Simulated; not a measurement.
# CuO2Ca2Br2, PBE: a self-consistent calculation at fixed positions

Program: an electronic-structure code (development build), plane waves with its own PAW datasets. The cell is strained, with displaced atoms. It was generated, and needn't be a real material.

## Input

Lengths are in Å, energies in eV and positions fractional. Keys for the starting density, mixing and convergence are left out.

```yaml
crystal:
  lattice:
    - [-0.033826, 3.902256, 0.014401]
    - [3.903704, -0.033826, -0.017091]
    - [1.973012, 1.902136, -8.818826]
  atoms:
    - { symbol: Cu, position: [0.070661, 0.060227, 0.981776] }
    - { symbol: O, position: [0.497651, 0.00427, 0.017787] }
    - { symbol: O, position: [0.980916, 0.529697, 0.987544] }
    - { symbol: Ca, position: [0.484651, 0.446347, 0.158947] }
    - { symbol: Ca, position: [0.669701, 0.587971, 0.794858] }
    - { symbol: Br, position: [0.196904, 0.202128, 0.658726] }
    - { symbol: Br, position: [0.829831, 0.795759, 0.361078] }
kpoints:
  mp_grid: { grid: [5, 5, 2], shift: [0.5, 0.5, 0.0] }
magnetization:
  spin_polarized: false
scf:
  occupations: { method: fermi_dirac }
  lower_state_search: "off"
hamiltonian:
  pseudopotentials: { kind: paw }
  xc: pbe
basis:
  ecutwfc: 420
```

## Result

- Free energy: -16967.5772 eV per cell, -2423.9396 eV per atom (its zero depends on the PAW datasets)
- Energy extrapolated to zero smearing: -16967.5469 eV per cell
- Valence electrons: 65
- k-points at the start of the run: 26
- Spin: not polarised

Electrons near each atom are the smooth valence density's integral over a sphere (radii in Å: Cu 1.40, O 0.95, Ca 1.40, Br 1.40). The spheres may overlap, only waves up to 11 Å⁻¹ are summed, and the values aren't ionic charges.

| Atom | Electrons |
|---|---|
| Cu 1 | 19.28 |
| O 2 | 5.70 |
| O 3 | 5.68 |
| Ca 4 | 8.59 |
| Ca 5 | 8.45 |
| Br 6 | 6.13 |
| Br 7 | 6.09 |

Long-wave Fourier components of the smooth valence density, as its integral over the cell times exp(-iG·r), in electrons:

| h k l | d, Å | Re | Im |
|---|---|---|---|
| 0 0 1 | 8.817 | 29.7 | 3.35 |
| 0 0 2 | 4.409 | 14.8 | 1.13 |
| 0 1 1 | 3.818 | 10.0 | -4.98 |
| 1 0 0 | 3.815 | 7.74 | -1.31 |
| 0 1 0 | 3.804 | 5.21 | -3.70 |
| 1 0 1 | 3.804 | 8.31 | -0.41 |
| 0 1 2 | 3.264 | 11.1 | -1.87 |
| 1 0 -1 | 3.262 | 7.59 | -9.34 |
| 1 0 2 | 3.240 | 9.60 | 0.23 |
| 0 1 -1 | 3.239 | 7.18 | -5.92 |
| 0 0 3 | 2.939 | 17.5 | -1.13 |
| 1 -1 0 | 2.784 | 20.1 | -6.70 |
| 1 1 1 | 2.736 | 15.9 | -13.7 |
| 1 -1 -1 | 2.663 | 5.73 | -5.46 |

This state isn't known to be the ground state.
